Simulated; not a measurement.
# CoO2Ag2, r2SCANh: a self-consistent calculation at fixed positions

Program: an electronic-structure code (development build), plane waves with its own PAW datasets. The cell is a known structure type with other elements put in, then strained and with its atoms displaced. It was generated, and needn't be a real material.

## Input

Lengths are in Å, energies in eV and positions fractional. Keys for the starting density, mixing and convergence are left out.

```yaml
crystal:
  lattice:
    - [-0.007544, 2.922418, 0.013343]
    - [4.432719, -0.011424, -0.005181]
    - [2.218216, 1.433545, -4.797171]
  atoms:
    - { symbol: Co, position: [0.039491, 0.972178, 0.013677], spin: 3.0 }
    - { symbol: O, position: [0.378395, 0.885453, 0.274899] }
    - { symbol: O, position: [0.625566, 0.114465, 0.694582] }
    - { symbol: Ag, position: [0.369793, 0.370834, 0.306301] }
    - { symbol: Ag, position: [0.644852, 0.669003, 0.721982] }
kpoints:
  mp_grid: { grid: [4, 3, 2], shift: [0, 0, 0] }
magnetization:
  spin_polarized: true
scf:
  occupations: { method: gaussian, width: 0.0214 }
hamiltonian:
  pseudopotentials: { kind: paw }
  xc: r2scanh
basis:
  ecutwfc: 500
```

## Result

The hybrid ran on the mesh above. Its free energy and density were then corrected to a 6×5×4 mesh, by adding the change that an r2SCAN run showed between the two meshes.

- Free energy: -21471.1372 eV per cell, -4294.2274 eV per atom (its zero depends on the PAW datasets)
- Valence electrons: 67
- k-points at the start of the run: 14
- Spin: collinear
- Total spin moment of the cell: about 3.0 μB

Electrons near each atom are the smooth valence density's integral over a sphere (radii in Å: Co 1.39, O 0.95, Ag 1.40). The spheres may overlap, only waves up to 11 Å⁻¹ are summed, and the values aren't ionic charges. The spin moments are the program's own, from other spheres that don't overlap.

| Atom | Electrons | Spin moment, μB |
|---|---|---|
| Co 1 | 16.76 | 2.45 |
| O 2 | 5.72 | 0.20 |
| O 3 | 5.73 | 0.15 |
| Ag 4 | 18.13 | 0.03 |
| Ag 5 | 18.26 | 0.04 |

Long-wave Fourier components of the smooth valence density, as its integral over the cell times exp(-iG·r), in electrons:

| h k l | d, Å | Re | Im |
|---|---|---|---|
| 0 0 1 | 4.801 | 3.71 | -0.81 |
| 0 1 1 | 4.028 | 0.34 | 5.68 |
| 0 1 0 | 4.021 | 3.93 | 4.65 |
| 1 0 0 | 2.803 | -10.0 | -2.22 |
| 1 0 1 | 2.789 | -6.30 | -2.46 |
| 0 1 2 | 2.598 | 23.5 | -7.62 |
| 0 1 -1 | 2.592 | 25.4 | 2.84 |
| 1 -1 0 | 2.446 | 23.7 | -2.80 |
| 1 1 1 | 2.434 | 24.3 | -7.80 |
| 0 0 2 | 2.401 | -13.4 | 0.07 |
| 0 2 1 | 2.216 | 34.7 | -3.20 |
| 1 -1 -1 | 2.187 | 8.20 | -4.23 |
| 1 1 0 | 2.177 | 5.57 | -0.01 |
| 1 -1 1 | 2.171 | 4.08 | -4.87 |

This state isn't known to be the ground state. A hybrid can settle in a wrong state on a partly filled d or f shell, so these values are doubtful.
